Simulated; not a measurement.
# Ru2LiO6Ag3, PBE: a self-consistent calculation at fixed positions

Program: an electronic-structure code (development build), plane waves with its own PAW datasets. The cell is strained, with displaced atoms. It was generated, and needn't be a real material.

## Input

Lengths are in Å, energies in eV and positions fractional. Keys for the starting density, mixing and convergence are left out.

```yaml
crystal:
  lattice:
    - [2.655975, 4.510042, -0.025636]
    - [2.748197, -4.563381, -0.137177]
    - [2.023927, -0.095601, -6.304324]
  atoms:
    - { symbol: Ru, position: [0.326852, 0.664009, 0.003508] }
    - { symbol: Ru, position: [0.653212, 0.326283, 0.00736] }
    - { symbol: Li, position: [0.974219, 0.99054, 0.030324] }
    - { symbol: O, position: [0.357955, 0.40734, 0.851831] }
    - { symbol: O, position: [0.59813, 0.576129, 0.142319] }
    - { symbol: O, position: [0.697803, 0.060744, 0.835546] }
    - { symbol: O, position: [0.92339, 0.296358, 0.19596] }
    - { symbol: O, position: [0.249227, 0.883347, 0.179599] }
    - { symbol: O, position: [0.070788, 0.727915, 0.83457] }
    - { symbol: Ag, position: [0.773591, 0.151016, 0.510743] }
    - { symbol: Ag, position: [0.159774, 0.824039, 0.484158] }
    - { symbol: Ag, position: [0.492263, 0.531476, 0.496445] }
kpoints:
  mp_grid: { grid: [4, 4, 3], shift: [0.0, 0.0, 0.0] }
magnetization:
  spin_polarized: false
scf:
  occupations: { method: fermi_dirac }
  lower_state_search: "off"
hamiltonian:
  pseudopotentials: { kind: paw }
  xc: pbe
basis:
  ecutwfc: 420
```

## Result

- Free energy: -38131.5546 eV per cell, -3177.6295 eV per atom (its zero depends on the PAW datasets)
- Energy extrapolated to zero smearing: -38131.3767 eV per cell
- Valence electrons: 128
- k-points at the start of the run: 26
- Spin: not polarised

Electrons near each atom are the smooth valence density's integral over a sphere (radii in Å: Ru 1.40, Li 1.40, O 0.95, Ag 1.40). The spheres may overlap, only waves up to 11 Å⁻¹ are summed, and the values aren't ionic charges.

| Atom | Electrons |
|---|---|
| Ru 1 | 15.89 |
| Ru 2 | 15.47 |
| Li 3 | 3.22 |
| O 4 | 5.66 |
| O 5 | 5.74 |
| O 6 | 5.67 |
| O 7 | 5.68 |
| O 8 | 5.72 |
| O 9 | 5.61 |
| Ag 10 | 18.25 |
| Ag 11 | 18.21 |
| Ag 12 | 17.96 |

Long-wave Fourier components of the smooth valence density, as the integral over the cell of the density times exp(-iG·r), in electrons:

| h k l | d, Å | Re | Im |
|---|---|---|---|
| 0 0 1 | 6.239 | -3.85 | -2.89 |
| 1 -1 0 | 4.535 | -17.3 | 1.41 |
| 0 1 0 | 4.464 | -11.5 | 5.32 |
| 1 0 0 | 4.421 | -15.1 | -0.08 |
| 0 1 1 | 4.302 | -10.7 | -1.46 |
| 1 0 1 | 4.200 | -8.01 | -3.83 |
| 1 -1 -1 | 3.711 | -1.51 | -2.30 |
| 1 -1 1 | 3.627 | -8.23 | -0.68 |
| 1 0 -1 | 3.211 | -4.65 | -0.95 |
| 0 1 -1 | 3.199 | -12.0 | -4.33 |
| 0 0 2 | 3.120 | 46.8 | 0.89 |
| 0 1 2 | 3.026 | -10.5 | 4.73 |
| 1 0 2 | 2.967 | -9.01 | 2.72 |
| 1 1 1 | 2.695 | -30.4 | -5.88 |

This state isn't known to be the ground state.
